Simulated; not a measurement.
# Mn2Al4S8, r2SCAN: a self-consistent calculation at fixed positions

Program: an electronic-structure code (development build), plane waves with its own PAW datasets. The cell is a known structure type with other elements put in, at an estimated volume. It was generated, and needn't be a real material.

## Input

Lengths are in Å, energies in eV and positions fractional. Keys for the starting density, mixing and convergence are left out.

```yaml
crystal:
  lattice:
    - [0.0, 5.06264, 5.06264]
    - [5.06264, 0.0, 5.06264]
    - [5.06264, 5.06264, 0.0]
  atoms:
    - { symbol: Mn, position: [0.0, 0.0, 0.0] }
    - { symbol: Mn, position: [0.25, 0.25, 0.25] }
    - { symbol: Al, position: [0.625, 0.625, 0.625] }
    - { symbol: Al, position: [0.125, 0.625, 0.625] }
    - { symbol: Al, position: [0.625, 0.625, 0.125] }
    - { symbol: Al, position: [0.625, 0.125, 0.625] }
    - { symbol: S, position: [0.3863, 0.3863, 0.3863] }
    - { symbol: S, position: [0.4089, 0.8637, 0.8637] }
    - { symbol: S, position: [0.3863, 0.3863, 0.8411] }
    - { symbol: S, position: [0.8637, 0.4089, 0.8637] }
    - { symbol: S, position: [0.8411, 0.3863, 0.3863] }
    - { symbol: S, position: [0.8637, 0.8637, 0.8637] }
    - { symbol: S, position: [0.3863, 0.8411, 0.3863] }
    - { symbol: S, position: [0.8637, 0.8637, 0.4089] }
kpoints:
  mp_grid: { grid: [3, 3, 3], shift: [0.0, 0.0, 0.0] }
magnetization:
  spin_polarized: false
scf:
  occupations: { method: fermi_dirac, width: 0.0882 }
  lower_state_search: "off"
hamiltonian:
  pseudopotentials: { kind: paw }
  xc: r2scan
basis:
  ecutwfc: 500
```

## Result

- Free energy: -17226.2155 eV per cell, -1230.4440 eV per atom (its zero depends on the PAW datasets)
- Energy extrapolated to zero smearing: -17226.0831 eV per cell
- Valence electrons: 90
- k-points at the start of the run: 4
- Spin: not polarised

Electrons near each atom are the smooth valence density's integral over a sphere (radii in Å: Mn 1.40, Al 1.40, S 1.32). The spheres may overlap, only waves up to 11 Å⁻¹ are summed, and the values aren't ionic charges.

| Atom | Electrons |
|---|---|
| Mn 1 | 14.28 |
| Mn 2 | 14.28 |
| Al 3 | 2.28 |
| Al 4 | 2.28 |
| Al 5 | 2.28 |
| Al 6 | 2.28 |
| S 7 | 5.50 |
| S 8 | 5.50 |
| S 9 | 5.50 |
| S 10 | 5.50 |
| S 11 | 5.50 |
| S 12 | 5.50 |
| S 13 | 5.50 |
| S 14 | 5.50 |

Long-wave Fourier components of the smooth valence density, as the integral over the cell of the density times exp(-iG·r), in electrons:

| h k l | d, Å | Re | Im |
|---|---|---|---|
| 0 0 1 | 5.846 | 7.80 | -7.80 |
| 0 1 0 | 5.846 | 7.80 | -7.80 |
| 1 0 0 | 5.846 | 7.80 | -7.80 |
| 1 1 1 | 5.846 | 7.80 | 7.80 |
| 0 1 -1 | 3.580 | 23.2 | 0.00 |
| 1 0 -1 | 3.580 | 23.2 | 0.00 |
| 1 1 2 | 3.580 | 23.2 | 0.00 |
| 1 2 1 | 3.580 | 23.2 | 0.00 |
| 1 -1 0 | 3.580 | 23.2 | 0.00 |
| 2 1 1 | 3.580 | 23.2 | 0.00 |
| 0 1 2 | 3.053 | 10.6 | 10.6 |
| 0 2 1 | 3.053 | 10.6 | 10.6 |
| 1 0 2 | 3.053 | 10.6 | 10.6 |
| 1 1 -1 | 3.053 | 10.6 | -10.6 |

This state isn't known to be the ground state. Spin polarisation was switched off, and a magnetic state may lie much lower.
